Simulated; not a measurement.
# Pr2Rb2Sb8, PBE: a self-consistent calculation at fixed positions

Program: an electronic-structure code (development build), plane waves with its own PAW datasets. The cell is a known structure type with other elements put in, at an estimated volume. It was generated, and needn't be a real material.

## Input

Lengths are in Å, energies in eV and positions fractional. Keys for the starting density, mixing and convergence are left out.

```yaml
crystal:
  lattice:
    - [6.664732, 0.0, 0.0]
    - [0.0, 6.664732, 0.0]
    - [0.0, 0.0, 8.717858]
  atoms:
    - { symbol: Pr, position: [0.25, 0.25, 0.5] }
    - { symbol: Pr, position: [0.75, 0.75, 0.5] }
    - { symbol: Rb, position: [0.25, 0.25, 0.0] }
    - { symbol: Rb, position: [0.75, 0.75, 0.0] }
    - { symbol: Sb, position: [0.60843, 0.10843, 0.29229] }
    - { symbol: Sb, position: [0.39157, 0.60843, 0.29229] }
    - { symbol: Sb, position: [0.89157, 0.39157, 0.29229] }
    - { symbol: Sb, position: [0.10843, 0.89157, 0.29229] }
    - { symbol: Sb, position: [0.60843, 0.39157, 0.70771] }
    - { symbol: Sb, position: [0.39157, 0.89157, 0.70771] }
    - { symbol: Sb, position: [0.89157, 0.10843, 0.70771] }
    - { symbol: Sb, position: [0.10843, 0.60843, 0.70771] }
kpoints:
  mp_grid: { grid: [3, 3, 2], shift: [0.5, 0.5, 0.5] }
magnetization:
  spin_polarized: false
scf:
  occupations: { method: fermi_dirac, width: 0.124 }
  lower_state_search: "off"
hamiltonian:
  pseudopotentials: { kind: paw }
  xc: pbe
basis:
  ecutwfc: 420
```

## Result

- Free energy: -72281.9416 eV per cell, -6023.4951 eV per atom (its zero depends on the PAW datasets)
- Energy extrapolated to zero smearing: -72281.3455 eV per cell
- Valence electrons: 164
- k-points at the start of the run: 3
- Spin: not polarised

Electrons near each atom are the smooth valence density's integral over a sphere (radii in Å: Pr 1.40, Rb 1.40, Sb 1.40). The spheres may overlap, only waves up to 11 Å⁻¹ are summed, and the values aren't ionic charges.

| Atom | Electrons |
|---|---|
| Pr 1 | 10.50 |
| Pr 2 | 10.50 |
| Rb 3 | 7.50 |
| Rb 4 | 7.50 |
| Sb 5 | 13.15 |
| Sb 6 | 13.15 |
| Sb 7 | 13.15 |
| Sb 8 | 13.15 |
| Sb 9 | 13.15 |
| Sb 10 | 13.15 |
| Sb 11 | 13.15 |
| Sb 12 | 13.15 |

Long-wave Fourier components of the smooth valence density, as its integral over the cell times exp(-iG·r), in electrons:

| h k l | d, Å | Re | Im |
|---|---|---|---|
| 0 0 1 | 8.718 | -36.4 | 0.00 |
| 1 1 0 | 4.713 | 7.04 | 0.00 |
| 1 -1 0 | 4.713 | -7.04 | 0.00 |
| 0 0 2 | 4.359 | -49.8 | 0.00 |
| 1 1 1 | 4.146 | -4.65 | 0.00 |
| 1 1 -1 | 4.146 | -4.65 | 0.00 |
| 1 -1 1 | 4.146 | 4.65 | 0.00 |
| 1 -1 -1 | 4.146 | 4.65 | 0.00 |
| 0 2 0 | 3.332 | -6.30 | 0.00 |
| 2 0 0 | 3.332 | -6.30 | 0.00 |
| 1 1 2 | 3.200 | -46.5 | 0.00 |
| 1 1 -2 | 3.200 | -46.5 | 0.00 |
| 1 -1 2 | 3.200 | 46.5 | 0.00 |
| 1 -1 -2 | 3.200 | 46.5 | 0.00 |

This state isn't known to be the ground state.
